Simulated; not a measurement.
# SC4H10, a composed functional: a self-consistent calculation at fixed positions

Program: an electronic-structure code (development build), plane waves with its own PAW datasets. The system is an isolated atom, molecule or cluster in a periodic box.

## Input

Lengths are in Å, energies in eV and positions fractional. Keys for the starting density, mixing and convergence are left out.

```yaml
crystal:
  lattice:
    - [13.76292, 0.0, 0.0]
    - [0.0, 13.812738, 0.0]
    - [0.0, 0.0, 13.75786]
  atoms:
    - { symbol: S, position: [0.520263856, 0.351292704, 0.402346982] }
    - { symbol: C, position: [0.577605916, 0.393444339, 0.512331554] }
    - { symbol: C, position: [0.558980154, 0.499757272, 0.530624925] }
    - { symbol: C, position: [0.457985305, 0.51211535, 0.568885359] }
    - { symbol: C, position: [0.422706549, 0.612990909, 0.585381721] }
    - { symbol: H, position: [0.525686782, 0.435435903, 0.348799988] }
    - { symbol: H, position: [0.54673373, 0.347414226, 0.570389316] }
    - { symbol: H, position: [0.651328235, 0.387417545, 0.504874228] }
    - { symbol: H, position: [0.554320526, 0.532582779, 0.454174924] }
    - { symbol: H, position: [0.60126657, 0.52581825, 0.58104818] }
    - { symbol: H, position: [0.448806152, 0.465901799, 0.630793219] }
    - { symbol: H, position: [0.401821452, 0.477118776, 0.512231067] }
    - { symbol: H, position: [0.451318499, 0.652585774, 0.526740953] }
    - { symbol: H, position: [0.460450544, 0.634613821, 0.651200012] }
    - { symbol: H, position: [0.348671765, 0.618239536, 0.592309505] }
kpoints:
  mp_grid: { grid: [1, 1, 1], shift: [0.0, 0.0, 0.0] }
magnetization:
  spin_polarized: false
scf:
  occupations: { method: fixed }
  lower_state_search: "off"
hamiltonian:
  pseudopotentials: { kind: paw }
  xc: { exchange: r2scan, correlation: pbesol }
basis:
  ecutwfc: 500
```

## Result

- Free energy: -2081.5803 eV per cell, -138.7720 eV per atom (its zero depends on the PAW datasets)
- Valence electrons: 32
- k-points at the start of the run: 1
- Spin: not polarised

Electrons near each atom are the smooth valence density's integral over a sphere (radii in Å: S 1.32, C 1.06, H 0.66). The spheres may overlap, only waves up to 11 Å⁻¹ are summed, and the values aren't ionic charges.

| Atom | Electrons |
|---|---|
| S 1 | 5.67 |
| C 2 | 4.64 |
| C 3 | 4.82 |
| C 4 | 4.70 |
| C 5 | 4.82 |
| H 6 | 0.74 |
| H 7 | 0.87 |
| H 8 | 0.99 |
| H 9 | 0.83 |
| H 10 | 1.05 |
| H 11 | 0.93 |
| H 12 | 0.79 |
| H 13 | 0.94 |
| H 14 | 0.90 |
| H 15 | 0.97 |

Long-wave Fourier components of the smooth valence density, as its integral over the cell times exp(-iG·r), in electrons:

| h k l | d, Å | Re | Im |
|---|---|---|---|
| 0 1 0 | 13.813 | -25.1 | -3.93 |
| 1 0 0 | 13.763 | -28.4 | 1.01 |
| 0 0 1 | 13.758 | -27.6 | 3.40 |
| 1 1 0 | 9.749 | 26.6 | 2.94 |
| 1 -1 0 | 9.749 | 17.9 | -4.58 |
| 0 1 1 | 9.748 | 17.1 | -0.18 |
| 0 1 -1 | 9.748 | 26.6 | 7.04 |
| 1 0 1 | 9.730 | 26.4 | -3.98 |
| 1 0 -1 | 9.730 | 22.3 | 1.37 |
| 1 1 1 | 7.955 | -20.2 | 1.65 |
| 1 1 -1 | 7.955 | -25.8 | -5.94 |
| 1 -1 1 | 7.955 | -21.4 | 6.46 |
| 1 -1 -1 | 7.955 | -9.69 | 2.10 |
| 0 2 0 | 6.906 | 10.4 | 4.06 |

This state isn't known to be the ground state.
